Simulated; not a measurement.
# Se4Br4Au6, a composed functional: a self-consistent calculation at fixed positions

Program: an electronic-structure code (development build), plane waves with its own PAW datasets. The cell is a known structure type with other elements put in, at an estimated volume. It was generated, and needn't be a real material.

## Input

Lengths are in Å, energies in eV and positions fractional. Keys for the starting density, mixing and convergence are left out.

```yaml
crystal:
  lattice:
    - [-4.413646, 4.413646, 4.413646]
    - [4.413646, -4.413646, 4.413646]
    - [4.413646, 4.413646, -4.413646]
  atoms:
    - { symbol: Se, position: [0.548, 0.548, 0.548] }
    - { symbol: Se, position: [0.5, 0.0, 0.952] }
    - { symbol: Se, position: [0.952, 0.5, 0.0] }
    - { symbol: Se, position: [0.0, 0.952, 0.5] }
    - { symbol: Br, position: [0.028, 0.028, 0.028] }
    - { symbol: Br, position: [0.5, 0.0, 0.472] }
    - { symbol: Br, position: [0.472, 0.5, 0.0] }
    - { symbol: Br, position: [0.0, 0.472, 0.5] }
    - { symbol: Au, position: [0.25, 0.555, 0.305] }
    - { symbol: Au, position: [0.75, 0.945, 0.195] }
    - { symbol: Au, position: [0.305, 0.25, 0.555] }
    - { symbol: Au, position: [0.195, 0.75, 0.945] }
    - { symbol: Au, position: [0.555, 0.305, 0.25] }
    - { symbol: Au, position: [0.945, 0.195, 0.75] }
kpoints:
  mp_grid: { grid: [3, 3, 3], shift: [0.5, 0.5, 0.5] }
magnetization:
  spin_polarized: false
scf:
  occupations: { method: gaussian, width: 0.2672 }
  lower_state_search: "off"
hamiltonian:
  pseudopotentials: { kind: paw }
  xc:
    exchange: { pbe: { weight: 1.0, kappa: 0.525, mu: 0.1623 } }
    correlation: pbe
basis:
  ecutwfc: 420
```

## Result

- Free energy: -111024.5754 eV per cell, -7930.3268 eV per atom (its zero depends on the PAW datasets)
- Energy extrapolated to zero smearing: -111024.3889 eV per cell
- Valence electrons: 206
- k-points at the start of the run: 4
- Spin: not polarised

Electrons near each atom are the smooth valence density's integral over a sphere (radii in Å: Se 1.40, Br 1.40, Au 1.40). The spheres may overlap, only waves up to 11 Å⁻¹ are summed, and the values aren't ionic charges.

| Atom | Electrons |
|---|---|
| Se 1 | 15.17 |
| Se 2 | 15.17 |
| Se 3 | 15.17 |
| Se 4 | 15.17 |
| Br 5 | 5.93 |
| Br 6 | 5.93 |
| Br 7 | 5.93 |
| Br 8 | 5.93 |
| Au 9 | 17.82 |
| Au 10 | 17.82 |
| Au 11 | 17.82 |
| Au 12 | 17.82 |
| Au 13 | 17.82 |
| Au 14 | 17.82 |

Long-wave Fourier components of the smooth valence density, as its integral over the cell times exp(-iG·r), in electrons:

| h k l | d, Å | Re | Im |
|---|---|---|---|
| 0 0 1 | 6.242 | 0.00 | -13.6 |
| 0 1 0 | 6.242 | 0.00 | -13.6 |
| 0 1 -1 | 6.242 | 0.00 | 13.6 |
| 1 0 0 | 6.242 | 0.00 | -13.6 |
| 1 0 -1 | 6.242 | 0.00 | -13.6 |
| 1 -1 0 | 6.242 | 0.00 | 13.6 |
| 1 1 -1 | 4.414 | -55.0 | 0.00 |
| 1 -1 1 | 4.414 | -55.0 | 0.00 |
| 1 -1 -1 | 4.414 | -55.0 | 0.00 |
| 0 1 1 | 3.604 | 14.6 | 26.2 |
| 0 1 -2 | 3.604 | 14.6 | 26.2 |
| 0 2 -1 | 3.604 | -14.6 | 26.2 |
| 1 0 1 | 3.604 | 14.6 | 26.2 |
| 1 0 -2 | 3.604 | -14.6 | -26.2 |

This state isn't known to be the ground state.
